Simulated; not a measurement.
# Be4Cu4, RPBE: a self-consistent calculation at fixed positions

Program: an electronic-structure code (development build), plane waves with its own PAW datasets. The cell is a slab in vacuum. It was generated, and needn't be a real material.

## Input

Lengths are in Å, energies in eV and positions fractional. Keys for the starting density, mixing and convergence are left out.

```yaml
crystal:
  lattice:
    - [2.766903, 0.0, 0.0]
    - [0.119192, -2.771666, 0.0]
    - [0.0, 0.0, 18.670012]
  atoms:
    - { symbol: Be, position: [0.026509, 0.910939, 0.04539] }
    - { symbol: Be, position: [0.987542, 0.156852, 0.168705] }
    - { symbol: Be, position: [0.947222, 0.087692, 0.339344] }
    - { symbol: Be, position: [0.988362, 0.072548, 0.477437] }
    - { symbol: Cu, position: [0.421268, 0.529854, 0.107858] }
    - { symbol: Cu, position: [0.521831, 0.511993, 0.242979] }
    - { symbol: Cu, position: [0.456162, 0.61553, 0.399138] }
    - { symbol: Cu, position: [0.640261, 0.515285, 0.534077] }
kpoints:
  mp_grid: { grid: [6, 6, 1], shift: [0.0, 0.5, 0.0] }
magnetization:
  spin_polarized: false
scf:
  occupations: { method: fermi_dirac, width: 0.0389 }
  lower_state_search: "off"
hamiltonian:
  pseudopotentials: { kind: paw }
  xc: rpbe
basis:
  ecutwfc: 420
```

## Result

- Free energy: -26893.0233 eV per cell, -3361.6279 eV per atom (its zero depends on the PAW datasets)
- Energy extrapolated to zero smearing: -26893.0116 eV per cell
- Valence electrons: 84
- k-points at the start of the run: 18
- Spin: not polarised

Electrons near each atom are the smooth valence density's integral over a sphere (radii in Å: Be 1.31, Cu 1.40). The spheres may overlap, only waves up to 11 Å⁻¹ are summed, and the values aren't ionic charges.

| Atom | Electrons |
|---|---|
| Be 1 | 2.07 |
| Be 2 | 2.49 |
| Be 3 | 2.00 |
| Be 4 | 2.59 |
| Cu 5 | 19.16 |
| Cu 6 | 18.64 |
| Cu 7 | 18.89 |
| Cu 8 | 18.66 |

Long-wave Fourier components of the smooth valence density, as the integral over the cell of the density times exp(-iG·r), in electrons:

| h k l | d, Å | Re | Im |
|---|---|---|---|
| 0 0 1 | 18.670 | -18.2 | -41.9 |
| 0 0 2 | 9.335 | 9.32 | -10.1 |
| 0 0 3 | 6.223 | -19.1 | -6.35 |
| 0 0 4 | 4.668 | -1.33 | -7.48 |
| 0 0 5 | 3.734 | -4.15 | 2.87 |
| 0 0 6 | 3.112 | -29.1 | -15.8 |
| 0 1 0 | 2.772 | -50.7 | 13.6 |
| 1 0 0 | 2.764 | -46.8 | 2.38 |
| 0 1 1 | 2.742 | 17.7 | 18.7 |
| 0 1 -1 | 2.742 | 2.99 | -31.4 |
| 1 0 1 | 2.735 | 2.44 | 13.9 |
| 1 0 -1 | 2.735 | 15.7 | -39.3 |
| 0 0 7 | 2.667 | -1.78 | 52.4 |
| 0 1 2 | 2.657 | -9.97 | 13.9 |

This state isn't known to be the ground state.
